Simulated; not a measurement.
# Ir8Ho4, PBE: a self-consistent calculation at fixed positions

Program: an electronic-structure code (development build), plane waves with its own PAW datasets. The cell matches entry 1537873 of the Crystallography Open Database, at 0.986 times its volume per atom.

## Input

Lengths are in Å, energies in eV and positions fractional. Keys for the starting density, mixing and convergence are left out.

```yaml
crystal:
  lattice:
    - [3.72741666, 3.72741666, 7.45483333]
    - [-3.72741666, 3.72741666, 0.0]
    - [3.72741666, 3.72741666, 0.0]
  atoms:
    - { symbol: Ir, position: [0.125, 0.5, 0.625] }
    - { symbol: Ir, position: [0.625, 0.0, 0.625] }
    - { symbol: Ir, position: [0.375, 0.75, 0.625] }
    - { symbol: Ir, position: [0.875, 0.25, 0.625] }
    - { symbol: Ir, position: [0.125, 0.5, 0.125] }
    - { symbol: Ir, position: [0.625, 0.0, 0.125] }
    - { symbol: Ir, position: [0.375, 0.25, 0.625] }
    - { symbol: Ir, position: [0.875, 0.75, 0.625] }
    - { symbol: Ho, position: [0.0, 0.0, 0.0] }
    - { symbol: Ho, position: [0.5, 0.5, 0.0] }
    - { symbol: Ho, position: [0.25, 0.0, 0.25] }
    - { symbol: Ho, position: [0.75, 0.5, 0.25] }
kpoints:
  mp_grid: { grid: [3, 4, 4], shift: [0.0, 0.0, 0.0] }
magnetization:
  spin_polarized: true
scf:
  occupations: { method: methfessel_paxton, width: 0.0631 }
hamiltonian:
  pseudopotentials: { kind: paw }
  xc: pbe
basis:
  ecutwfc: 420
```

## Result

- Free energy: -140767.9824 eV per cell, -11730.6652 eV per atom (its zero depends on the PAW datasets)
- Energy extrapolated to zero smearing: -140767.9820 eV per cell
- Valence electrons: 220
- k-points at the start of the run: 26 (the crystal's symmetry wasn't imposed)
- Spin: collinear

Electrons near each atom are the smooth valence density's integral over a sphere (radii in Å: Ir 1.40, Ho 1.40). The spheres may overlap, only waves up to 11 Å⁻¹ are summed, and the values aren't ionic charges. The spin moments are the program's own, from other spheres that don't overlap.

| Atom | Electrons | Spin moment, μB |
|---|---|---|
| Ir 1 | 16.24 | 0.02 |
| Ir 2 | 16.24 | 0.02 |
| Ir 3 | 16.24 | 0.04 |
| Ir 4 | 16.24 | 0.04 |
| Ir 5 | 16.24 | 0.03 |
| Ir 6 | 16.24 | 0.03 |
| Ir 7 | 16.24 | 0.04 |
| Ir 8 | 16.24 | 0.04 |
| Ho 9 | 19.00 | 3.73 |
| Ho 10 | 19.00 | 3.73 |
| Ho 11 | 19.00 | 3.73 |
| Ho 12 | 19.00 | 3.73 |

Long-wave Fourier components of the smooth valence density, as its integral over the cell times exp(-iG·r), in electrons:

| h k l | d, Å | Re | Im |
|---|---|---|---|
| 0 0 1 | 4.304 | -3.73 | 3.73 |
| 1 1 0 | 4.304 | -3.73 | 3.72 |
| 1 -1 0 | 4.304 | -3.72 | 3.73 |
| 2 0 1 | 4.304 | -3.72 | -3.72 |
| 1 1 -1 | 2.636 | 48.6 | 0.00 |
| 1 -1 -1 | 2.636 | 48.6 | 0.00 |
| 3 1 1 | 2.636 | 48.6 | 0.00 |
| 3 -1 1 | 2.636 | 48.6 | 0.00 |
| 0 2 0 | 2.636 | 48.6 | 0.00 |
| 2 0 2 | 2.636 | 48.6 | 0.00 |
| 2 0 -1 | 2.248 | 40.8 | -40.8 |
| 3 1 0 | 2.248 | 40.8 | 40.8 |
| 3 -1 0 | 2.248 | 40.8 | 40.8 |
| 4 0 1 | 2.248 | 40.8 | -40.8 |

This state isn't known to be the ground state. An open f shell has many self-consistent states, and a run often ends in a higher one.
